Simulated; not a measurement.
# SnLi8O6, PBE: a self-consistent calculation at fixed positions

Program: an electronic-structure code (development build), plane waves with its own PAW datasets. The cell is strained, with displaced atoms. It was generated, and needn't be a real material.

## Input

Lengths are in Å, energies in eV and positions fractional. Keys for the starting density, mixing and convergence are left out.

```yaml
crystal:
  lattice:
    - [2.725457, 4.739888, -0.002603]
    - [-2.733928, 4.744779, 0.013792]
    - [-0.012447, -3.155539, 5.118196]
  atoms:
    - { symbol: Sn, position: [0.991462, 0.986341, 0.990776] }
    - { symbol: Li, position: [0.44455, 0.09268, 0.302886] }
    - { symbol: Li, position: [0.761667, 0.451983, 0.330034] }
    - { symbol: Li, position: [0.095676, 0.787143, 0.321842] }
    - { symbol: Li, position: [0.589928, 0.895273, 0.676934] }
    - { symbol: Li, position: [0.237826, 0.537381, 0.670162] }
    - { symbol: Li, position: [0.892069, 0.229966, 0.675127] }
    - { symbol: Li, position: [0.327094, 0.31882, 0.981021] }
    - { symbol: Li, position: [0.67734, 0.663911, 0.002378] }
    - { symbol: O, position: [0.390301, 0.758379, 0.243054] }
    - { symbol: O, position: [0.077556, 0.376409, 0.243756] }
    - { symbol: O, position: [0.736331, 0.109307, 0.241367] }
    - { symbol: O, position: [0.620982, 0.210111, 0.744548] }
    - { symbol: O, position: [0.907377, 0.615669, 0.740408] }
    - { symbol: O, position: [0.233178, 0.910287, 0.741368] }
kpoints:
  mp_grid: { grid: [4, 4, 4], shift: [0.0, 0.0, 0.5] }
magnetization:
  spin_polarized: false
scf:
  occupations: { method: fermi_dirac }
  lower_state_search: "off"
hamiltonian:
  pseudopotentials: { kind: paw }
  xc: pbe
basis:
  ecutwfc: 420
```

## Result

- Free energy: -11077.2431 eV per cell, -738.4829 eV per atom (its zero depends on the PAW datasets)
- Energy extrapolated to zero smearing: -11077.2431 eV per cell
- Valence electrons: 74
- k-points at the start of the run: 32
- Spin: not polarised

Electrons near each atom are the smooth valence density's integral over a sphere (radii in Å: Sn 1.40, Li 1.40, O 0.95). The spheres may overlap, only waves up to 11 Å⁻¹ are summed, and the values aren't ionic charges.

| Atom | Electrons |
|---|---|
| Sn 1 | 12.77 |
| Li 2 | 4.39 |
| Li 3 | 4.52 |
| Li 4 | 4.03 |
| Li 5 | 5.28 |
| Li 6 | 4.04 |
| Li 7 | 4.27 |
| Li 8 | 3.02 |
| Li 9 | 2.93 |
| O 10 | 5.71 |
| O 11 | 5.71 |
| O 12 | 5.72 |
| O 13 | 5.78 |
| O 14 | 5.77 |
| O 15 | 5.68 |

Long-wave Fourier components of the smooth valence density, as the integral over the cell of the density times exp(-iG·r), in electrons:

| h k l | d, Å | Re | Im |
|---|---|---|---|
| 0 0 1 | 5.122 | 9.43 | 0.73 |
| 0 1 0 | 4.533 | 11.0 | 0.13 |
| 1 1 -1 | 4.528 | 11.3 | 1.41 |
| 1 0 0 | 4.514 | 9.62 | 1.90 |
| 1 1 0 | 4.040 | 8.73 | 1.38 |
| 1 0 -1 | 4.034 | 9.36 | -1.41 |
| 0 1 -1 | 4.020 | 10.4 | -0.97 |
| 0 1 1 | 2.993 | 4.53 | 1.40 |
| 1 1 -2 | 2.982 | 4.71 | -0.21 |
| 1 0 1 | 2.975 | 4.22 | 1.57 |
| 1 2 -1 | 2.738 | -7.55 | 0.97 |
| 2 1 -1 | 2.734 | -5.41 | 0.83 |
| 1 -1 0 | 2.730 | -7.32 | -0.30 |
| 1 1 1 | 2.582 | 2.32 | 0.71 |

This state isn't known to be the ground state.
